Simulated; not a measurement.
# Cs2Ba2Ag2Br2, r2SCANh: a self-consistent calculation at fixed positions

Program: an electronic-structure code (development build), plane waves with its own PAW datasets. The cell is a known structure type with other elements put in, at an estimated volume. It was generated, and needn't be a real material.

## Input

Lengths are in Å, energies in eV and positions fractional. Keys for the starting density, mixing and convergence are left out.

```yaml
crystal:
  lattice:
    - [4.826981, 0.0, 0.0]
    - [2.413491, -7.823912, 0.0]
    - [0.0, 0.0, -7.631745]
  atoms:
    - { symbol: Cs, position: [0.39647, 0.20706, 0.25] }
    - { symbol: Cs, position: [0.60353, 0.79294, 0.75] }
    - { symbol: Ba, position: [0.29755, 0.4049, 0.75] }
    - { symbol: Ba, position: [0.70245, 0.5951, 0.25] }
    - { symbol: Ag, position: [0.88317, 0.23366, 0.75] }
    - { symbol: Ag, position: [0.11683, 0.76634, 0.25] }
    - { symbol: Br, position: [0.0, 0.0, 0.5] }
    - { symbol: Br, position: [0.0, 0.0, 0.0] }
kpoints:
  mp_grid: { grid: [2, 1, 1], shift: [0, 0, 0] }
magnetization:
  spin_polarized: false
scf:
  occupations: { method: fermi_dirac }
hamiltonian:
  pseudopotentials: { kind: paw }
  xc: r2scanh
basis:
  ecutwfc: 500
```

## Result

The hybrid ran on the mesh above. Its free energy and density were then corrected to a 4×3×3 mesh, by adding the change that an r2SCAN run showed between the two meshes.

- Free energy: -44095.2518 eV per cell, -5511.9065 eV per atom (its zero depends on the PAW datasets)
- Valence electrons: 90
- k-points at the start of the run: 2
- Spin: not polarised

Electrons near each atom are the smooth valence density's integral over a sphere (radii in Å: Cs 1.40, Ba 1.40, Ag 1.40, Br 1.40). The spheres may overlap, only waves up to 11 Å⁻¹ are summed, and the values aren't ionic charges.

| Atom | Electrons |
|---|---|
| Cs 1 | 6.70 |
| Cs 2 | 6.70 |
| Ba 3 | 7.45 |
| Ba 4 | 7.45 |
| Ag 5 | 18.25 |
| Ag 6 | 18.25 |
| Br 7 | 6.18 |
| Br 8 | 6.18 |

Long-wave Fourier components of the smooth valence density, as its integral over the cell times exp(-iG·r), in electrons:

| h k l | d, Å | Re | Im |
|---|---|---|---|
| 0 1 0 | 7.824 | 6.20 | 0.00 |
| 0 1 1 | 5.463 | 29.1 | 0.00 |
| 0 1 -1 | 5.463 | -29.1 | 0.00 |
| 1 1 0 | 4.612 | 21.4 | 0.00 |
| 1 0 0 | 4.612 | 21.4 | 0.00 |
| 1 0 1 | 3.947 | -16.1 | 0.00 |
| 1 0 -1 | 3.947 | 16.1 | 0.00 |
| 1 1 1 | 3.947 | 16.1 | 0.00 |
| 1 1 -1 | 3.947 | -16.1 | 0.00 |
| 0 2 0 | 3.912 | -24.5 | 0.00 |
| 0 0 2 | 3.816 | -39.3 | 0.00 |
| 1 2 0 | 3.543 | 0.31 | 0.00 |
| 1 -1 0 | 3.543 | 0.26 | 0.00 |
| 0 2 1 | 3.481 | -6.93 | 0.00 |

This state isn't known to be the ground state.
